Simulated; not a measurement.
# BeCu, a composed functional: a self-consistent calculation at fixed positions

Program: an electronic-structure code (development build), plane waves with its own PAW datasets. The cell is a slab in vacuum. It was generated, and needn't be a real material.

## Input

Lengths are in Å, energies in eV and positions fractional. Keys for the starting density, mixing and convergence are left out.

```yaml
crystal:
  lattice:
    - [2.603849, 0.0, 0.0]
    - [0.003929, -2.735268, 0.0]
    - [0.0, 0.0, 14.595278]
  atoms:
    - { symbol: Be, position: [0.936471, 0.091776, 0.033819] }
    - { symbol: Cu, position: [0.450205, 0.432214, 0.133807] }
kpoints:
  mp_grid: { grid: [7, 7, 1], shift: [0.0, 0.0, 0.0] }
magnetization:
  spin_polarized: false
scf:
  occupations: { method: fermi_dirac }
  lower_state_search: "off"
hamiltonian:
  pseudopotentials: { kind: paw }
  xc: { exchange: r2scan, correlation: pbe }
basis:
  ecutwfc: 500
```

## Result

- Free energy: -6721.7928 eV per cell, -3360.8964 eV per atom (its zero depends on the PAW datasets)
- Energy extrapolated to zero smearing: -6721.7728 eV per cell
- Valence electrons: 21
- k-points at the start of the run: 25
- Spin: not polarised

Electrons near each atom are the smooth valence density's integral over a sphere (radii in Å: Be 1.31, Cu 1.40). The spheres may overlap, only waves up to 11 Å⁻¹ are summed, and the values aren't ionic charges.

| Atom | Electrons |
|---|---|
| Be 1 | 1.64 |
| Cu 2 | 18.52 |

Long-wave Fourier components of the smooth valence density, as the integral over the cell of the density times exp(-iG·r), in electrons:

| h k l | d, Å | Re | Im |
|---|---|---|---|
| 0 0 1 | 14.595 | 14.3 | -14.4 |
| 0 0 2 | 7.298 | -0.54 | -18.6 |
| 0 0 3 | 4.865 | -12.9 | -10.7 |
| 0 0 4 | 3.649 | -14.9 | 2.70 |
| 0 0 5 | 2.919 | -6.96 | 12.1 |
| 0 1 0 | 2.735 | -12.4 | -5.97 |
| 0 1 1 | 2.688 | -12.5 | 5.21 |
| 0 1 -1 | 2.688 | -3.86 | -13.2 |
| 1 0 0 | 2.604 | -12.7 | -4.08 |
| 1 0 1 | 2.563 | -11.4 | 6.71 |
| 1 0 -1 | 2.563 | -5.35 | -12.1 |
| 0 1 2 | 2.561 | -4.25 | 12.5 |
| 0 1 -2 | 2.561 | 7.05 | -11.5 |
| 1 0 2 | 2.452 | -2.55 | 12.7 |

This state isn't known to be the ground state.
